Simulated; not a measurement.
# Al6Pb4P2, PBE: a self-consistent calculation at fixed positions

Program: an electronic-structure code (development build), plane waves with its own PAW datasets. The cell is disordered. It was generated, and needn't be a real material.

## Input

Lengths are in Å, energies in eV and positions fractional. Keys for the starting density, mixing and convergence are left out.

```yaml
crystal:
  lattice:
    - [6.204322, 0.323607, -0.867342]
    - [0.31567, 6.410533, -2.137727]
    - [0.084844, -0.356618, 5.926632]
  atoms:
    - { symbol: Al, position: [0.142568, 0.561408, 0.789777] }
    - { symbol: Al, position: [0.210727, 0.032373, 0.155637] }
    - { symbol: Pb, position: [0.481545, 0.370764, 0.383429] }
    - { symbol: Pb, position: [0.848109, 0.269127, 0.696574] }
    - { symbol: Pb, position: [0.728869, 0.047268, 0.996403] }
    - { symbol: Pb, position: [0.691349, 0.652211, 0.079891] }
    - { symbol: P, position: [0.301989, 0.680388, 0.224643] }
    - { symbol: P, position: [0.982819, 0.896452, 0.380775] }
    - { symbol: Al, position: [0.410904, 0.786379, 0.720502] }
    - { symbol: Al, position: [0.530631, 0.992641, 0.472856] }
    - { symbol: Al, position: [0.797198, 0.689624, 0.564183] }
    - { symbol: Al, position: [0.286917, 0.195964, 0.839017] }
kpoints:
  mp_grid: { grid: [3, 3, 4], shift: [0.5, 0.0, 0.0] }
magnetization:
  spin_polarized: false
scf:
  occupations: { method: fermi_dirac }
  lower_state_search: "off"
hamiltonian:
  pseudopotentials: { kind: paw }
  xc: pbe
basis:
  ecutwfc: 420
```

## Result

- Free energy: -52354.9860 eV per cell, -4362.9155 eV per atom (its zero depends on the PAW datasets)
- Energy extrapolated to zero smearing: -52354.8960 eV per cell
- Valence electrons: 84
- k-points at the start of the run: 19
- Spin: not polarised

Electrons near each atom are the smooth valence density's integral over a sphere (radii in Å: Al 1.40, Pb 1.40, P 1.39). The spheres may overlap, only waves up to 11 Å⁻¹ are summed, and the values aren't ionic charges.

| Atom | Electrons |
|---|---|
| Al 1 | 2.18 |
| Al 2 | 2.16 |
| Pb 3 | 12.27 |
| Pb 4 | 12.32 |
| Pb 5 | 12.24 |
| Pb 6 | 12.30 |
| P 7 | 4.73 |
| P 8 | 4.67 |
| Al 9 | 2.33 |
| Al 10 | 2.41 |
| Al 11 | 2.27 |
| Al 12 | 2.16 |

Long-wave Fourier components of the smooth valence density, as its integral over the cell times exp(-iG·r), in electrons:

| h k l | d, Å | Re | Im |
|---|---|---|---|
| 0 1 0 | 6.249 | -1.00 | -5.67 |
| 1 0 0 | 6.191 | -9.91 | 23.3 |
| 0 0 1 | 5.494 | 5.54 | -4.07 |
| 0 1 -1 | 5.147 | -3.80 | 6.26 |
| 1 1 0 | 4.635 | 11.1 | 3.99 |
| 1 1 -1 | 4.309 | -17.9 | -2.79 |
| 1 0 -1 | 4.288 | 5.56 | 0.31 |
| 1 -1 0 | 4.195 | 4.05 | 4.63 |
| 1 0 1 | 3.952 | -5.25 | 23.8 |
| 1 -1 1 | 3.681 | -9.11 | -6.80 |
| 0 1 1 | 3.542 | 16.6 | 13.1 |
| 0 2 -1 | 3.269 | 6.45 | -13.7 |
| 0 2 0 | 3.125 | -4.74 | -2.74 |
| 2 0 0 | 3.096 | -8.67 | 3.52 |

This state isn't known to be the ground state.
